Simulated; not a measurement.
# Ir4Sr2, PBE with spin-orbit coupling: a self-consistent calculation at fixed positions

Program: an electronic-structure code (development build), plane waves with its own PAW datasets. The cell is a known structure type with other elements put in, at an estimated volume. It was generated, and needn't be a real material.

## Input

Lengths are in Å, energies in eV and positions fractional. Keys for the starting density, mixing and convergence are left out.

```yaml
crystal:
  lattice:
    - [-2.31352534, 3.71964831, 3.98221844]
    - [4.62705067, 0.0, 0.0]
    - [2.31352534, 3.71964831, -3.98221844]
  atoms:
    - { symbol: Ir, position: [0.216, 0.165, 0.886], spin: 1, spin_axis: [0.3908, 0.62832, -0.67267] }
    - { symbol: Ir, position: [0.614, 0.165, 0.284], spin: 1, spin_axis: [0.3908, 0.62832, -0.67267] }
    - { symbol: Ir, position: [0.784, 0.835, 0.114], spin: 1, spin_axis: [0.3908, 0.62832, -0.67267] }
    - { symbol: Ir, position: [0.386, 0.835, 0.716], spin: 1, spin_axis: [0.3908, 0.62832, -0.67267] }
    - { symbol: Sr, position: [0.788, 0.538, 0.712] }
    - { symbol: Sr, position: [0.212, 0.462, 0.288] }
kpoints:
  mp_grid: { grid: [4, 5, 4], shift: [0.5, 0.0, 0.5] }
magnetization:
  noncollinear: true
  spin_orbit: true
scf:
  occupations: { method: fermi_dirac }
hamiltonian:
  pseudopotentials: { kind: paw_fr }
  xc: pbe
basis:
  ecutwfc: 420
```

## Result

- Free energy: -54957.6538 eV per cell, -9159.6090 eV per atom (its zero depends on the PAW datasets)
- Energy extrapolated to zero smearing: -54957.4890 eV per cell
- Valence electrons: 88
- k-points at the start of the run: 40
- Spin: spinor wavefunctions, with every site's spin moment under 0.01 μB

Electrons near each atom are the smooth valence density's integral over a sphere (radii in Å: Ir 1.40, Sr 1.40). The spheres may overlap, only waves up to 11 Å⁻¹ are summed, and the values aren't ionic charges.

| Atom | Electrons |
|---|---|
| Ir 1 | 15.75 |
| Ir 2 | 15.75 |
| Ir 3 | 15.75 |
| Ir 4 | 15.75 |
| Sr 5 | 8.13 |
| Sr 6 | 8.13 |

Long-wave Fourier components of the smooth valence density, as its integral over the cell times exp(-iG·r), in electrons:

| h k l | d, Å | Re | Im |
|---|---|---|---|
| 0 0 1 | 5.437 | 11.9 | 0.00 |
| 1 0 0 | 5.437 | -11.9 | 0.00 |
| 1 -1 -1 | 4.001 | 13.3 | 0.00 |
| 0 1 0 | 4.001 | 13.3 | 0.00 |
| 1 0 -1 | 3.982 | -12.9 | 0.00 |
| 1 0 1 | 3.720 | 26.4 | 0.00 |
| 1 -1 -2 | 2.797 | 14.0 | 0.00 |
| 2 -1 -1 | 2.797 | -14.0 | 0.00 |
| 0 1 -1 | 2.797 | 14.0 | 0.00 |
| 1 1 0 | 2.797 | -14.0 | 0.00 |
| 0 1 2 | 2.724 | 22.5 | 0.00 |
| 2 -1 0 | 2.724 | 22.5 | 0.00 |
| 1 1 1 | 2.724 | 22.5 | 0.00 |
| 1 -1 1 | 2.724 | 22.5 | 0.00 |

This state isn't known to be the ground state.
